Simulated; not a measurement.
# Ge2BaAl2, PBE: a self-consistent calculation at fixed positions

Program: an electronic-structure code (development build), plane waves with its own PAW datasets. The cell is strained, with displaced atoms. It was generated, and needn't be a real material.

## Input

Lengths are in Å, energies in eV and positions fractional. Keys for the starting density, mixing and convergence are left out.

```yaml
crystal:
  lattice:
    - [0.013276, 4.144002, 0.002245]
    - [4.198895, 0.013276, -0.022086]
    - [2.141585, 2.075031, -6.646586]
  atoms:
    - { symbol: Ge, position: [0.361094, 0.27977, 0.321554] }
    - { symbol: Ge, position: [0.618539, 0.597123, 0.752636] }
    - { symbol: Ba, position: [0.032515, 0.02505, 0.982687] }
    - { symbol: Al, position: [0.719938, 0.259279, 0.522349] }
    - { symbol: Al, position: [0.288677, 0.754399, 0.496485] }
kpoints:
  mp_grid: { grid: [5, 5, 3], shift: [0.5, 0.0, 0.0] }
magnetization:
  spin_polarized: false
scf:
  occupations: { method: fermi_dirac }
  lower_state_search: "off"
hamiltonian:
  pseudopotentials: { kind: paw }
  xc: pbe
basis:
  ecutwfc: 420
```

## Result

- Free energy: -15615.4301 eV per cell, -3123.0860 eV per atom (its zero depends on the PAW datasets)
- Energy extrapolated to zero smearing: -15615.4135 eV per cell
- Valence electrons: 44
- k-points at the start of the run: 38
- Spin: not polarised

Electrons near each atom are the smooth valence density's integral over a sphere (radii in Å: Ge 1.40, Ba 1.40, Al 1.40). The spheres may overlap, only waves up to 11 Å⁻¹ are summed, and the values aren't ionic charges.

| Atom | Electrons |
|---|---|
| Ge 1 | 13.34 |
| Ge 2 | 13.13 |
| Ba 3 | 7.40 |
| Al 4 | 2.25 |
| Al 5 | 2.37 |

Long-wave Fourier components of the smooth valence density, as its integral over the cell times exp(-iG·r), in electrons:

| h k l | d, Å | Re | Im |
|---|---|---|---|
| 0 0 1 | 6.636 | -2.00 | 2.40 |
| 0 1 1 | 4.015 | -10.3 | -2.71 |
| 0 1 0 | 3.991 | -6.23 | -5.46 |
| 1 0 0 | 3.957 | -11.0 | -2.05 |
| 1 0 1 | 3.954 | -6.90 | 1.60 |
| 0 0 2 | 3.318 | -11.4 | 9.13 |
| 0 1 2 | 3.062 | 20.0 | -1.04 |
| 0 1 -1 | 3.030 | 18.1 | 9.76 |
| 1 0 -1 | 3.026 | 19.6 | 3.85 |
| 1 0 2 | 3.023 | 20.1 | -7.08 |
| 1 1 1 | 2.959 | 21.1 | 3.52 |
| 1 -1 0 | 2.940 | 20.3 | -6.22 |
| 1 1 2 | 2.709 | -0.32 | -0.50 |
| 1 -1 -1 | 2.696 | 2.72 | -0.27 |

This state isn't known to be the ground state.
